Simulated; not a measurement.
# B8Os6Sc2, r2SCAN: a self-consistent calculation at fixed positions

Program: an electronic-structure code (development build), plane waves with its own PAW datasets. The cell is strained, with displaced atoms. It was generated, and needn't be a real material.

## Input

Lengths are in Å, energies in eV and positions fractional. Keys for the starting density, mixing and convergence are left out.

```yaml
crystal:
  lattice:
    - [2.947933, 0.026471, 0.026927]
    - [1.421043, -5.99287, 0.045079]
    - [-0.089616, 0.052629, -9.821103]
  atoms:
    - { symbol: B, position: [0.685155, 0.690821, 0.784279] }
    - { symbol: B, position: [0.269192, 0.281913, 0.240053] }
    - { symbol: Os, position: [0.194767, 0.601246, 0.377646] }
    - { symbol: Os, position: [0.746856, 0.398534, 0.901276] }
    - { symbol: Os, position: [0.810407, 0.384939, 0.614085] }
    - { symbol: Os, position: [0.197536, 0.584101, 0.103303] }
    - { symbol: B, position: [0.384023, 0.263292, 0.778691] }
    - { symbol: B, position: [0.597165, 0.735456, 0.240882] }
    - { symbol: Sc, position: [0.527797, 0.008633, 0.005857] }
    - { symbol: Sc, position: [0.494103, 0.997158, 0.493401] }
    - { symbol: B, position: [0.150216, 0.716236, 0.886962] }
    - { symbol: B, position: [0.849892, 0.290269, 0.407665] }
    - { symbol: B, position: [0.881623, 0.325818, 0.096739] }
    - { symbol: B, position: [0.143931, 0.670209, 0.615521] }
    - { symbol: Os, position: [0.969684, 0.96444, 0.748478] }
    - { symbol: Os, position: [0.955087, 0.036774, 0.273906] }
kpoints:
  mp_grid: { grid: [6, 3, 2], shift: [0.5, 0.0, 0.5] }
magnetization:
  spin_polarized: false
scf:
  occupations: { method: fermi_dirac }
  lower_state_search: "off"
hamiltonian:
  pseudopotentials: { kind: paw }
  xc: r2scan
basis:
  ecutwfc: 500
```

## Result

- Free energy: -73922.8897 eV per cell, -4620.1806 eV per atom (its zero depends on the PAW datasets)
- Energy extrapolated to zero smearing: -73922.8329 eV per cell
- Valence electrons: 142
- k-points at the start of the run: 18
- Spin: not polarised

Electrons near each atom are the smooth valence density's integral over a sphere (radii in Å: B 1.15, Os 1.40, Sc 1.40). The spheres may overlap, only waves up to 11 Å⁻¹ are summed, and the values aren't ionic charges.

| Atom | Electrons |
|---|---|
| B 1 | 3.38 |
| B 2 | 3.34 |
| Os 3 | 15.16 |
| Os 4 | 15.69 |
| Os 5 | 15.17 |
| Os 6 | 15.46 |
| B 7 | 3.42 |
| B 8 | 3.27 |
| Sc 9 | 9.73 |
| Sc 10 | 9.91 |
| B 11 | 3.38 |
| B 12 | 3.26 |
| B 13 | 3.51 |
| B 14 | 2.92 |
| Os 15 | 15.40 |
| Os 16 | 15.57 |

Long-wave Fourier components of the smooth valence density, as its integral over the cell times exp(-iG·r), in electrons:

| h k l | d, Å | Re | Im |
|---|---|---|---|
| 0 0 1 | 9.819 | 1.03 | -1.13 |
| 0 1 0 | 6.005 | -4.08 | -2.77 |
| 0 1 -1 | 5.148 | -13.5 | -0.56 |
| 0 1 1 | 5.098 | 3.85 | 0.66 |
| 0 0 2 | 4.910 | -4.24 | 4.70 |
| 0 1 -2 | 3.821 | -10.7 | -6.31 |
| 0 1 2 | 3.781 | -13.9 | 1.41 |
| 0 0 3 | 3.273 | 7.84 | -1.29 |
| 0 2 0 | 3.003 | 30.9 | 0.20 |
| 0 1 -3 | 2.887 | -16.3 | 0.99 |
| 0 2 -1 | 2.880 | 26.6 | 3.00 |
| 1 0 0 | 2.874 | 14.4 | 5.02 |
| 0 2 1 | 2.863 | -24.7 | -1.87 |
| 0 1 3 | 2.861 | 17.7 | -3.08 |

This state isn't known to be the ground state.
